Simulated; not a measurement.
# F8Ag2Na2, PBE: a self-consistent calculation at fixed positions

Program: an electronic-structure code (development build), plane waves with its own PAW datasets. The cell is disordered. It was generated, and needn't be a real material.

## Input

Lengths are in Å, energies in eV and positions fractional. Keys for the starting density, mixing and convergence are left out.

```yaml
crystal:
  lattice:
    - [6.323615, -0.673406, -0.883729]
    - [0.945128, 6.159959, 0.432093]
    - [-0.158095, -0.079242, 4.240913]
  atoms:
    - { symbol: F, position: [0.527183, 0.895248, 0.063204] }
    - { symbol: F, position: [0.448466, 0.545317, 0.695031] }
    - { symbol: F, position: [0.636776, 0.746005, 0.727342] }
    - { symbol: F, position: [0.675077, 0.091142, 0.771708] }
    - { symbol: F, position: [0.468372, 0.2741, 0.849571] }
    - { symbol: F, position: [0.889372, 0.397227, 0.815222] }
    - { symbol: F, position: [0.17088, 0.610975, 0.641545] }
    - { symbol: F, position: [0.94722, 0.190183, 0.328503] }
    - { symbol: Ag, position: [0.979071, 0.851435, 0.926817] }
    - { symbol: Ag, position: [0.218655, 0.435762, 0.165913] }
    - { symbol: Na, position: [0.313878, 0.977136, 0.50239] }
    - { symbol: Na, position: [0.70427, 0.528516, 0.259526] }
kpoints:
  mp_grid: { grid: [3, 3, 4], shift: [0.0, 0.5, 0.0] }
magnetization:
  spin_polarized: false
scf:
  occupations: { method: fermi_dirac }
  lower_state_search: "off"
hamiltonian:
  pseudopotentials: { kind: paw }
  xc: pbe
basis:
  ecutwfc: 420
```

## Result

- Free energy: -24606.7985 eV per cell, -2050.5665 eV per atom (its zero depends on the PAW datasets)
- Energy extrapolated to zero smearing: -24606.6166 eV per cell
- Valence electrons: 112
- k-points at the start of the run: 19
- Spin: not polarised

Electrons near each atom are the smooth valence density's integral over a sphere (radii in Å: F 0.96, Ag 1.40, Na 1.40). The spheres may overlap, only waves up to 11 Å⁻¹ are summed, and the values aren't ionic charges.

| Atom | Electrons |
|---|---|
| F 1 | 6.56 |
| F 2 | 6.53 |
| F 3 | 6.55 |
| F 4 | 6.47 |
| F 5 | 6.52 |
| F 6 | 6.54 |
| F 7 | 6.61 |
| F 8 | 6.55 |
| Ag 9 | 17.72 |
| Ag 10 | 17.76 |
| Na 11 | 8.21 |
| Na 12 | 8.20 |

Long-wave Fourier components of the smooth valence density, as the integral over the cell of the density times exp(-iG·r), in electrons:

| h k l | d, Å | Re | Im |
|---|---|---|---|
| 1 0 0 | 6.318 | 2.77 | -4.72 |
| 0 1 0 | 6.234 | -10.0 | 5.93 |
| 1 1 0 | 4.540 | -2.16 | 12.2 |
| 1 -1 0 | 4.342 | 3.63 | 8.68 |
| 0 0 1 | 4.176 | 16.1 | 11.8 |
| 1 0 -1 | 3.801 | 18.1 | 12.4 |
| 0 1 1 | 3.556 | -10.5 | 12.3 |
| 0 1 -1 | 3.389 | 11.4 | -5.64 |
| 1 -1 -1 | 3.276 | -1.18 | 3.72 |
| 1 0 1 | 3.234 | -2.44 | -0.97 |
| 1 1 -1 | 3.216 | 7.61 | 12.9 |
| 2 0 0 | 3.159 | 3.23 | -2.54 |
| 0 2 0 | 3.117 | 13.9 | 16.1 |
| 1 1 1 | 2.948 | -17.4 | 28.0 |

This state isn't known to be the ground state.
